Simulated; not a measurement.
# Mn2As2Sb, PBE: a self-consistent calculation at fixed positions

Program: an electronic-structure code (development build), plane waves with its own PAW datasets. The cell is a known structure type with other elements put in, then strained and with its atoms displaced. It was generated, and needn't be a real material.

## Input

Lengths are in Å, energies in eV and positions fractional. Keys for the starting density, mixing and convergence are left out.

```yaml
crystal:
  lattice:
    - [4.265313, 0.144329, 0.054701]
    - [-2.007664, 3.711796, 0.02498]
    - [0.087703, 0.096882, 6.968389]
  atoms:
    - { symbol: Mn, position: [0.335834, 0.658566, 0.38732] }
    - { symbol: Mn, position: [0.669993, 0.359224, 0.63787] }
    - { symbol: As, position: [0.359415, 0.705579, 0.763052] }
    - { symbol: As, position: [0.669795, 0.313587, 0.218819] }
    - { symbol: Sb, position: [0.006952, 0.005773, 0.994498] }
kpoints:
  mp_grid: { grid: [5, 5, 3], shift: [0.5, 0.5, 0.5] }
magnetization:
  spin_polarized: false
scf:
  occupations: { method: cold, width: 0.0618 }
  lower_state_search: "off"
hamiltonian:
  pseudopotentials: { kind: paw }
  xc: pbe
basis:
  ecutwfc: 420
```

## Result

- Free energy: -23989.9375 eV per cell, -4797.9875 eV per atom (its zero depends on the PAW datasets)
- Energy extrapolated to zero smearing: -23989.9370 eV per cell
- Valence electrons: 75
- k-points at the start of the run: 38
- Spin: not polarised

Electrons near each atom are the smooth valence density's integral over a sphere (radii in Å: Mn 1.40, As 1.40, Sb 1.40). The spheres may overlap, only waves up to 11 Å⁻¹ are summed, and the values aren't ionic charges.

| Atom | Electrons |
|---|---|
| Mn 1 | 14.05 |
| Mn 2 | 14.10 |
| As 3 | 14.06 |
| As 4 | 13.93 |
| Sb 5 | 12.92 |

Long-wave Fourier components of the smooth valence density, as its integral over the cell times exp(-iG·r), in electrons:

| h k l | d, Å | Re | Im |
|---|---|---|---|
| 0 0 1 | 6.965 | -2.48 | 2.23 |
| 1 0 0 | 3.819 | -14.1 | 0.94 |
| 0 1 0 | 3.777 | -11.0 | 0.85 |
| 1 -1 0 | 3.608 | -12.4 | -0.01 |
| 0 0 2 | 3.482 | -11.1 | -1.72 |
| 1 0 1 | 3.399 | 19.9 | -0.09 |
| 0 1 1 | 3.357 | 10.2 | -2.90 |
| 1 0 -1 | 3.300 | 11.7 | 3.40 |
| 0 1 -1 | 3.284 | 24.7 | -2.95 |
| 1 -1 1 | 3.214 | 11.0 | -1.06 |
| 1 -1 -1 | 3.193 | 16.4 | -2.62 |
| 1 0 2 | 2.619 | 37.9 | -2.37 |
| 0 1 2 | 2.595 | -5.94 | 3.55 |
| 1 0 -2 | 2.530 | -2.79 | -4.24 |

This state isn't known to be the ground state.
